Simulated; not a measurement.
# Pu2O2Br2, HSE06: a self-consistent calculation at fixed positions

Program: an electronic-structure code (development build), plane waves with its own PAW datasets. The cell is a known structure type with other elements put in, at an estimated volume. It was generated, and needn't be a real material.

## Input

Lengths are in Å, energies in eV and positions fractional. Keys for the starting density, mixing and convergence are left out.

```yaml
crystal:
  lattice:
    - [4.182788, 0.0, 0.0]
    - [0.0, 4.182788, 0.0]
    - [0.0, 0.0, 7.08113]
  atoms:
    - { symbol: Pu, position: [0.0, 0.5, 0.18], spin: 5.0 }
    - { symbol: Pu, position: [0.5, 0.0, 0.82], spin: 5.0 }
    - { symbol: O, position: [0.0, 0.0, 0.0] }
    - { symbol: O, position: [0.5, 0.5, 0.0] }
    - { symbol: Br, position: [0.0, 0.5, 0.64] }
    - { symbol: Br, position: [0.5, 0.0, 0.36] }
kpoints:
  mp_grid: { grid: [4, 4, 3], shift: [0, 0, 0] }
magnetization:
  spin_polarized: true
scf:
  occupations: { method: fermi_dirac }
hamiltonian:
  pseudopotentials: { kind: paw }
  xc: hse06
basis:
  ecutwfc: 420
```

## Result

- Free energy: -36856.0586 eV per cell, -6142.6764 eV per atom (its zero depends on the PAW datasets)
- Energy extrapolated to zero smearing: -36856.0586 eV per cell
- Valence electrons: 58
- k-points at the start of the run: 12
- Spin: collinear
- Total spin moment of the cell: about 10.0 μB

Electrons near each atom are the smooth valence density's integral over a sphere (radii in Å: Pu 1.40, O 0.95, Br 1.40). The spheres may overlap, only waves up to 11 Å⁻¹ are summed, and the values aren't ionic charges. The spin moments are the program's own, from other spheres that don't overlap.

| Atom | Electrons | Spin moment, μB |
|---|---|---|
| Pu 1 | 13.09 | 4.53 |
| Pu 2 | 13.09 | 4.53 |
| O 3 | 5.69 | -0.04 |
| O 4 | 5.69 | -0.04 |
| Br 5 | 6.17 | -0.01 |
| Br 6 | 6.17 | -0.01 |

Long-wave Fourier components of the smooth valence density, as the integral over the cell of the density times exp(-iG·r), in electrons:

| h k l | d, Å | Re | Im |
|---|---|---|---|
| 0 0 1 | 7.081 | 15.5 | 0.00 |
| 0 1 1 | 3.601 | 0.00 | 10.6 |
| 0 1 -1 | 3.601 | 0.00 | -10.6 |
| 1 0 1 | 3.601 | -0.01 | -10.6 |
| 1 0 -1 | 3.601 | 0.01 | 10.6 |
| 0 0 2 | 3.541 | -2.75 | 0.00 |
| 1 1 0 | 2.958 | -11.2 | 0.02 |
| 1 -1 0 | 2.958 | -11.2 | 0.02 |
| 1 1 1 | 2.729 | 6.05 | 0.02 |
| 1 1 -1 | 2.729 | 6.05 | 0.02 |
| 1 -1 1 | 2.729 | 6.05 | 0.02 |
| 1 -1 -1 | 2.729 | 6.05 | 0.02 |
| 0 1 2 | 2.702 | 0.00 | 14.5 |
| 0 1 -2 | 2.702 | 0.00 | -14.5 |

This state isn't known to be the ground state. An open f shell has many self-consistent states, and a run often ends in a higher one.
